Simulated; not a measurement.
# As2C6N6, PBE: a self-consistent calculation at fixed positions

Program: an electronic-structure code (development build), plane waves with its own PAW datasets. The cell is a crystal's, with a point defect. It was generated, and needn't be a real material.

## Input

Lengths are in Å, energies in eV and positions fractional. Keys for the starting density, mixing and convergence are left out.

```yaml
crystal:
  lattice:
    - [4.664091, 3.501562, -0.00275]
    - [4.662941, -3.500031, 0.00457]
    - [1.756672, 0.009571, -8.87332]
  atoms:
    - { symbol: As, position: [0.280133, 0.296547, 0.732637] }
    - { symbol: As, position: [0.705943, 0.71863, 0.265965] }
    - { symbol: C, position: [0.435301, 0.016363, 0.642706] }
    - { symbol: C, position: [0.978865, 0.566167, 0.357772] }
    - { symbol: "N", position: [0.391483, 0.983896, 0.049297] }
    - { symbol: "N", position: [0.020736, 0.609078, 0.949297] }
    - { symbol: C, position: [0.986955, 0.224531, 0.759294] }
    - { symbol: C, position: [0.751455, 0.010332, 0.26186] }
    - { symbol: "N", position: [0.787984, 0.232368, 0.751884] }
    - { symbol: C, position: [0.788196, 0.216158, 0.244969] }
    - { symbol: "N", position: [0.509649, 0.866039, 0.555676] }
    - { symbol: "N", position: [0.12601, 0.491951, 0.449398] }
    - { symbol: "N", position: [0.360639, 0.082323, 0.93508] }
    - { symbol: C, position: [0.916122, 0.637906, 0.064906] }
kpoints:
  mp_grid: { grid: [3, 3, 2], shift: [0.5, 0.5, 0.5] }
magnetization:
  spin_polarized: false
scf:
  occupations: { method: fermi_dirac }
  lower_state_search: "off"
hamiltonian:
  pseudopotentials: { kind: paw }
  xc: pbe
basis:
  ecutwfc: 420
```

## Result

- Free energy: -13507.8295 eV per cell, -964.8450 eV per atom (its zero depends on the PAW datasets)
- Energy extrapolated to zero smearing: -13507.7973 eV per cell
- Valence electrons: 84
- k-points at the start of the run: 9
- Spin: not polarised

Electrons near each atom are the smooth valence density's integral over a sphere (radii in Å: As 1.40, C 1.06, N 1.02). The spheres may overlap, only waves up to 11 Å⁻¹ are summed, and the values aren't ionic charges.

| Atom | Electrons |
|---|---|
| As 1 | 14.33 |
| As 2 | 14.65 |
| C 3 | 4.55 |
| C 4 | 4.46 |
| N 5 | 5.41 |
| N 6 | 5.34 |
| C 7 | 4.75 |
| C 8 | 4.45 |
| N 9 | 5.22 |
| C 10 | 4.01 |
| N 11 | 5.07 |
| N 12 | 5.07 |
| N 13 | 5.55 |
| C 14 | 4.68 |

Long-wave Fourier components of the smooth valence density, as the integral over the cell of the density times exp(-iG·r), in electrons:

| h k l | d, Å | Re | Im |
|---|---|---|---|
| 0 0 1 | 8.874 | 0.16 | 1.27 |
| 0 1 0 | 5.561 | 0.01 | -3.16 |
| 1 0 0 | 5.560 | -0.49 | 2.62 |
| 1 0 1 | 4.988 | 30.8 | -3.68 |
| 0 1 1 | 4.980 | 32.8 | 2.55 |
| 1 1 0 | 4.575 | -37.4 | -0.62 |
| 0 1 -1 | 4.483 | -24.3 | -3.01 |
| 1 0 -1 | 4.477 | -23.8 | 1.22 |
| 0 0 2 | 4.437 | -20.4 | 1.27 |
| 1 1 1 | 4.431 | -1.98 | 0.63 |
| 1 1 -1 | 3.779 | 2.51 | -1.47 |
| 1 0 2 | 3.690 | -1.50 | -4.71 |
| 0 1 2 | 3.683 | -0.67 | 4.74 |
| 1 1 2 | 3.547 | -3.93 | -0.14 |

This state isn't known to be the ground state.
